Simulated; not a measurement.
# Pd4Ge4, r2SCAN: a self-consistent calculation at fixed positions

Program: an electronic-structure code (development build), plane waves with its own PAW datasets. The cell is strained, with displaced atoms. It was generated, and needn't be a real material.

## Input

Lengths are in Å, energies in eV and positions fractional. Keys for the starting density, mixing and convergence are left out.

```yaml
crystal:
  lattice:
    - [6.426005, 0.005038, -0.002083]
    - [0.004654, 5.952055, 0.002281]
    - [-0.001159, 0.001373, 3.579034]
  atoms:
    - { symbol: Pd, position: [0.196941, 0.055007, 0.293291] }
    - { symbol: Pd, position: [0.828888, 0.958162, 0.735187] }
    - { symbol: Pd, position: [0.673745, 0.476554, 0.723636] }
    - { symbol: Pd, position: [0.29455, 0.535735, 0.239335] }
    - { symbol: Ge, position: [0.575805, 0.156587, 0.295699] }
    - { symbol: Ge, position: [0.436296, 0.821512, 0.76337] }
    - { symbol: Ge, position: [0.034565, 0.279137, 0.711681] }
    - { symbol: Ge, position: [0.894591, 0.729576, 0.201319] }
kpoints:
  mp_grid: { grid: [3, 3, 5], shift: [0.0, 0.0, 0.0] }
magnetization:
  spin_polarized: false
scf:
  occupations: { method: tetrahedron }
  lower_state_search: "off"
hamiltonian:
  pseudopotentials: { kind: paw }
  xc: r2scan
basis:
  ecutwfc: 500
```

## Result

- Free energy: -45155.7721 eV per cell, -5644.4715 eV per atom (its zero depends on the PAW datasets)
- Valence electrons: 128
- k-points at the start of the run: 23
- Spin: not polarised

Electrons near each atom are the smooth valence density's integral over a sphere (radii in Å: Pd 1.40, Ge 1.40). The spheres may overlap, only waves up to 11 Å⁻¹ are summed, and the values aren't ionic charges.

| Atom | Electrons |
|---|---|
| Pd 1 | 17.52 |
| Pd 2 | 17.80 |
| Pd 3 | 17.38 |
| Pd 4 | 17.18 |
| Ge 5 | 12.95 |
| Ge 6 | 12.95 |
| Ge 7 | 13.20 |
| Ge 8 | 13.20 |

Long-wave Fourier components of the smooth valence density, as its integral over the cell times exp(-iG·r), in electrons:

| h k l | d, Å | Re | Im |
|---|---|---|---|
| 1 0 0 | 6.426 | 0.49 | 3.62 |
| 0 1 0 | 5.952 | 7.44 | 0.90 |
| 1 1 0 | 4.370 | 4.28 | -1.97 |
| 1 -1 0 | 4.363 | 12.2 | 3.56 |
| 0 0 1 | 3.579 | -7.51 | 0.86 |
| 2 0 0 | 3.213 | -9.56 | 3.69 |
| 1 0 -1 | 3.128 | 28.4 | -0.78 |
| 1 0 1 | 3.126 | -26.7 | 1.35 |
| 0 1 1 | 3.068 | -4.66 | 8.66 |
| 0 1 -1 | 3.066 | -3.44 | 10.4 |
| 0 2 0 | 2.976 | 12.5 | -3.62 |
| 2 1 0 | 2.829 | -27.1 | -0.45 |
| 2 -1 0 | 2.825 | 37.9 | 8.45 |
| 1 1 1 | 2.769 | 27.7 | 11.6 |

This state isn't known to be the ground state.
